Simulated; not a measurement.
# Ho2Ni4, r2SCAN +U: a self-consistent calculation at fixed positions

Program: an electronic-structure code (development build), plane waves with its own PAW datasets. The cell is a known structure type with other elements put in, at an estimated volume. It was generated, and needn't be a real material.

## Input

Lengths are in Å, energies in eV and positions fractional. Keys for the starting density, mixing and convergence are left out.

```yaml
crystal:
  lattice:
    - [0.0, 3.61602676, 3.61602676]
    - [3.61602676, 0.0, 3.61602676]
    - [3.61602676, 3.61602676, 0.0]
  atoms:
    - { symbol: Ho, position: [0.125, 0.125, 0.125] }
    - { symbol: Ho, position: [0.875, 0.875, 0.875] }
    - { symbol: Ni, position: [0.5, 0.5, 0.5] }
    - { symbol: Ni, position: [0.0, 0.5, 0.5] }
    - { symbol: Ni, position: [0.5, 0.5, 0.0] }
    - { symbol: Ni, position: [0.5, 0.0, 0.5] }
kpoints:
  mp_grid: { grid: [4, 4, 4], shift: [0.0, 0.0, 0.0] }
magnetization:
  spin_polarized: false
scf:
  occupations: { method: fermi_dirac }
hamiltonian:
  pseudopotentials: { kind: paw }
  xc: r2scan
  hubbard:
    projectors: atomic
    sites:
      - { species: Ho, l: f, u_eff: 5.36 }
      - { species: Ni, l: d, u_eff: 2.09 }
basis:
  ecutwfc: 500
```

## Result

- Free energy: -46032.9184 eV per cell, -7672.1531 eV per atom (its zero depends on the PAW datasets)
- Energy extrapolated to zero smearing: -46032.8003 eV per cell
- Valence electrons: 114
- k-points at the start of the run: 36 (the crystal's symmetry wasn't imposed)
- Spin: not polarised

Electrons near each atom are the smooth valence density's integral over a sphere (radii in Å: Ho 1.40, Ni 1.38). The spheres may overlap, only waves up to 11 Å⁻¹ are summed, and the values aren't ionic charges.

| Atom | Electrons |
|---|---|
| Ho 1 | 18.99 |
| Ho 2 | 18.99 |
| Ni 3 | 17.79 |
| Ni 4 | 17.79 |
| Ni 5 | 17.79 |
| Ni 6 | 17.79 |

Eigenvalues of the Hubbard occupation matrices (for one spin):

- Ho 1 4f: 0.01 0.14 1.00 1.00 1.00 1.00 1.00
- Ho 2 4f: 0.01 0.14 1.00 1.00 1.00 1.00 1.00
- Ni 3 3d: 0.88 0.89 0.93 0.94 0.94
- Ni 4 3d: 0.88 0.89 0.93 0.94 0.94
- Ni 5 3d: 0.89 0.89 0.93 0.94 0.94
- Ni 6 3d: 0.89 0.89 0.93 0.94 0.94

Long-wave Fourier components of the smooth valence density, as its integral over the cell times exp(-iG·r), in electrons:

| h k l | d, Å | Re | Im |
|---|---|---|---|
| 0 1 0 | 4.175 | -8.14 | 0.00 |
| 1 0 0 | 4.175 | -8.14 | 0.00 |
| 0 0 1 | 4.175 | -8.14 | 0.00 |
| 1 1 1 | 4.175 | 8.14 | 0.00 |
| 0 1 -1 | 2.557 | 23.8 | 0.00 |
| 1 0 -1 | 2.557 | 23.8 | 0.00 |
| 1 2 1 | 2.557 | -23.8 | 0.00 |
| 1 -1 0 | 2.557 | 23.8 | 0.00 |
| 2 1 1 | 2.557 | -23.8 | 0.00 |
| 1 1 2 | 2.557 | -23.8 | 0.00 |
| 0 2 1 | 2.180 | -37.0 | 0.00 |
| 2 0 1 | 2.180 | -37.1 | 0.00 |
| 1 1 -1 | 2.180 | 37.1 | 0.00 |
| 1 2 0 | 2.180 | -37.1 | 0.00 |

This state isn't known to be the ground state.
